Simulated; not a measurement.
# Sb2Ti, r2SCAN: a self-consistent calculation at fixed positions

Program: an electronic-structure code (development build), plane waves with its own PAW datasets. The cell is a known structure type with other elements put in, at an estimated volume. It was generated, and needn't be a real material.

## Input

Lengths are in Å, energies in eV and positions fractional. Keys for the starting density, mixing and convergence are left out.

```yaml
crystal:
  lattice:
    - [0.0, 3.760753, 0.0]
    - [3.760753, 0.0, 0.0]
    - [1.880377, 1.880377, -4.639773]
  atoms:
    - { symbol: Sb, position: [0.3333, 0.3333, 0.3334] }
    - { symbol: Sb, position: [0.6667, 0.6667, 0.6666] }
    - { symbol: Ti, position: [0.0, 0.0, 0.0] }
kpoints:
  mp_grid: { grid: [5, 5, 4], shift: [0.5, 0.5, 0.0] }
magnetization:
  spin_polarized: false
scf:
  occupations: { method: fermi_dirac, width: 0.1054 }
  lower_state_search: "off"
hamiltonian:
  pseudopotentials: { kind: paw }
  xc: r2scan
basis:
  ecutwfc: 500
```

## Result

- Free energy: -15503.2156 eV per cell, -5167.7385 eV per atom (its zero depends on the PAW datasets)
- Energy extrapolated to zero smearing: -15503.1799 eV per cell
- Valence electrons: 42
- k-points at the start of the run: 33
- Spin: not polarised

Electrons near each atom are the smooth valence density's integral over a sphere (radii in Å: Sb 1.40, Ti 1.40). The spheres may overlap, only waves up to 11 Å⁻¹ are summed, and the values aren't ionic charges.

| Atom | Electrons |
|---|---|
| Sb 1 | 13.16 |
| Sb 2 | 13.16 |
| Ti 3 | 10.63 |

Long-wave Fourier components of the smooth valence density, as its integral over the cell times exp(-iG·r), in electrons:

| h k l | d, Å | Re | Im |
|---|---|---|---|
| 0 0 1 | 4.640 | -2.22 | 0.00 |
| 0 1 1 | 3.485 | -1.86 | 0.00 |
| 1 0 1 | 3.485 | -1.86 | 0.00 |
| 0 1 0 | 3.485 | -1.86 | 0.00 |
| 1 0 0 | 3.485 | -1.86 | 0.00 |
| 1 1 1 | 2.659 | 22.4 | 0.00 |
| 1 -1 0 | 2.659 | 22.4 | 0.00 |
| 0 1 2 | 2.389 | 20.1 | 0.00 |
| 0 1 -1 | 2.389 | 20.1 | 0.00 |
| 1 0 2 | 2.389 | 20.1 | 0.00 |
| 1 0 -1 | 2.389 | 20.1 | 0.00 |
| 0 0 2 | 2.320 | -1.30 | 0.00 |
| 1 1 0 | 2.307 | -1.27 | 0.00 |
| 1 1 2 | 2.307 | -1.27 | 0.00 |

This state isn't known to be the ground state.
